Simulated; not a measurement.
# O6Ba2B2Ca, r2SCAN: a self-consistent calculation at fixed positions

Program: an electronic-structure code (development build), plane waves with its own PAW datasets. The cell is disordered. It was generated, and needn't be a real material.

## Input

Lengths are in Å, energies in eV and positions fractional. Keys for the starting density, mixing and convergence are left out.

```yaml
crystal:
  lattice:
    - [5.385048, 0.455372, 0.295621]
    - [-0.816979, 6.084415, -0.343246]
    - [-1.222665, 0.230379, 5.093271]
  atoms:
    - { symbol: O, position: [0.9316, 0.261978, 0.095036] }
    - { symbol: O, position: [0.173377, 0.392324, 0.973862] }
    - { symbol: Ba, position: [0.997762, 0.734681, 0.674551] }
    - { symbol: Ba, position: [0.410583, 0.718042, 0.265591] }
    - { symbol: O, position: [0.021817, 0.006218, 0.06507] }
    - { symbol: O, position: [0.825939, 0.135346, 0.65001] }
    - { symbol: O, position: [0.769413, 0.388733, 0.339303] }
    - { symbol: O, position: [0.361817, 0.279806, 0.284753] }
    - { symbol: B, position: [0.318284, 0.099772, 0.988399] }
    - { symbol: B, position: [0.868179, 0.757008, 0.146107] }
    - { symbol: Ca, position: [0.560404, 0.390976, 0.807188] }
kpoints:
  mp_grid: { grid: [4, 3, 4], shift: [0.5, 0.5, 0.0] }
magnetization:
  spin_polarized: false
scf:
  occupations: { method: fermi_dirac, width: 0.0392 }
  lower_state_search: "off"
hamiltonian:
  pseudopotentials: { kind: paw }
  xc: r2scan
basis:
  ecutwfc: 500
```

## Result

- Free energy: -17455.9324 eV per cell, -1586.9029 eV per atom (its zero depends on the PAW datasets)
- Energy extrapolated to zero smearing: -17455.9072 eV per cell
- Valence electrons: 72
- k-points at the start of the run: 24
- Spin: not polarised

Electrons near each atom are the smooth valence density's integral over a sphere (radii in Å: O 0.95, Ba 1.40, B 1.15, Ca 1.40). The spheres may overlap, only waves up to 11 Å⁻¹ are summed, and the values aren't ionic charges.

| Atom | Electrons |
|---|---|
| O 1 | 5.34 |
| O 2 | 5.53 |
| Ba 3 | 7.51 |
| Ba 4 | 7.50 |
| O 5 | 5.59 |
| O 6 | 5.37 |
| O 7 | 5.35 |
| O 8 | 5.44 |
| B 9 | 2.43 |
| B 10 | 2.48 |
| Ca 11 | 8.51 |

Long-wave Fourier components of the smooth valence density, as the integral over the cell of the density times exp(-iG·r), in electrons:

| h k l | d, Å | Re | Im |
|---|---|---|---|
| 0 1 0 | 6.140 | -7.26 | -12.4 |
| 1 0 0 | 5.322 | 6.87 | 2.14 |
| 0 0 1 | 5.162 | 10.0 | -4.84 |
| 1 -1 0 | 4.123 | 5.16 | -1.88 |
| 1 0 -1 | 4.078 | 10.8 | -10.1 |
| 0 1 1 | 3.973 | -0.10 | -5.79 |
| 0 1 -1 | 3.929 | 1.22 | -6.64 |
| 1 1 0 | 3.927 | 12.9 | 1.45 |
| 1 -1 -1 | 3.472 | 2.78 | 4.63 |
| 1 0 1 | 3.419 | 0.10 | -5.39 |
| 1 1 -1 | 3.326 | 8.97 | -6.64 |
| 0 2 0 | 3.070 | -9.43 | 8.53 |
| 1 -1 1 | 3.018 | 10.2 | 4.05 |
| 1 1 1 | 2.957 | -11.3 | 1.50 |

This state isn't known to be the ground state.
